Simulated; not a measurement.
# NbC, a composed functional: a self-consistent calculation at fixed positions

Program: an electronic-structure code (development build), plane waves with its own PAW datasets. The cell is a known structure type with other elements put in, at an estimated volume. It was generated, and needn't be a real material.

## Input

Lengths are in Å, energies in eV and positions fractional. Keys for the starting density, mixing and convergence are left out.

```yaml
crystal:
  lattice:
    - [0.0, 2.225506, 2.225506]
    - [2.225506, 0.0, 2.225506]
    - [2.225506, 2.225506, 0.0]
  atoms:
    - { symbol: Nb, position: [0.0, 0.0, 0.0] }
    - { symbol: C, position: [0.5, 0.5, 0.5] }
kpoints:
  mp_grid: { grid: [7, 7, 7], shift: [0.0, 0.0, 0.0] }
magnetization:
  spin_polarized: false
scf:
  occupations: { method: fermi_dirac }
  lower_state_search: "off"
hamiltonian:
  pseudopotentials: { kind: paw }
  xc:
    exchange: { pbe: { weight: 1.0, kappa: 0.854, mu: 0.1781 } }
    correlation: pbesol
basis:
  ecutwfc: 420
```

## Result

- Free energy: -4784.1491 eV per cell, -2392.0745 eV per atom (its zero depends on the PAW datasets)
- Energy extrapolated to zero smearing: -4784.1375 eV per cell
- Valence electrons: 17
- k-points at the start of the run: 20
- Spin: not polarised

Electrons near each atom are the smooth valence density's integral over a sphere (radii in Å: Nb 1.40, C 1.06). The spheres may overlap, only waves up to 11 Å⁻¹ are summed, and the values aren't ionic charges.

| Atom | Electrons |
|---|---|
| Nb 1 | 11.75 |
| C 2 | 4.02 |

Long-wave Fourier components of the smooth valence density, as its integral over the cell times exp(-iG·r), in electrons:

| h k l | d, Å | Re | Im |
|---|---|---|---|
| 0 0 1 | 2.570 | 3.59 | 0.00 |
| 0 1 0 | 2.570 | 3.59 | 0.00 |
| 1 0 0 | 2.570 | 3.59 | 0.00 |
| 1 1 1 | 2.570 | 3.59 | 0.00 |
| 0 1 1 | 2.225 | 6.04 | 0.00 |
| 1 0 1 | 2.225 | 6.04 | 0.00 |
| 1 1 0 | 2.225 | 6.04 | 0.00 |
| 0 1 -1 | 1.574 | 2.63 | 0.00 |
| 1 0 -1 | 1.574 | 2.63 | 0.00 |
| 1 1 2 | 1.574 | 2.63 | 0.00 |
| 1 -1 0 | 1.574 | 2.63 | 0.00 |
| 1 2 1 | 1.574 | 2.63 | 0.00 |
| 2 1 1 | 1.574 | 2.63 | 0.00 |
| 0 1 2 | 1.342 | 0.95 | 0.00 |

This state isn't known to be the ground state.
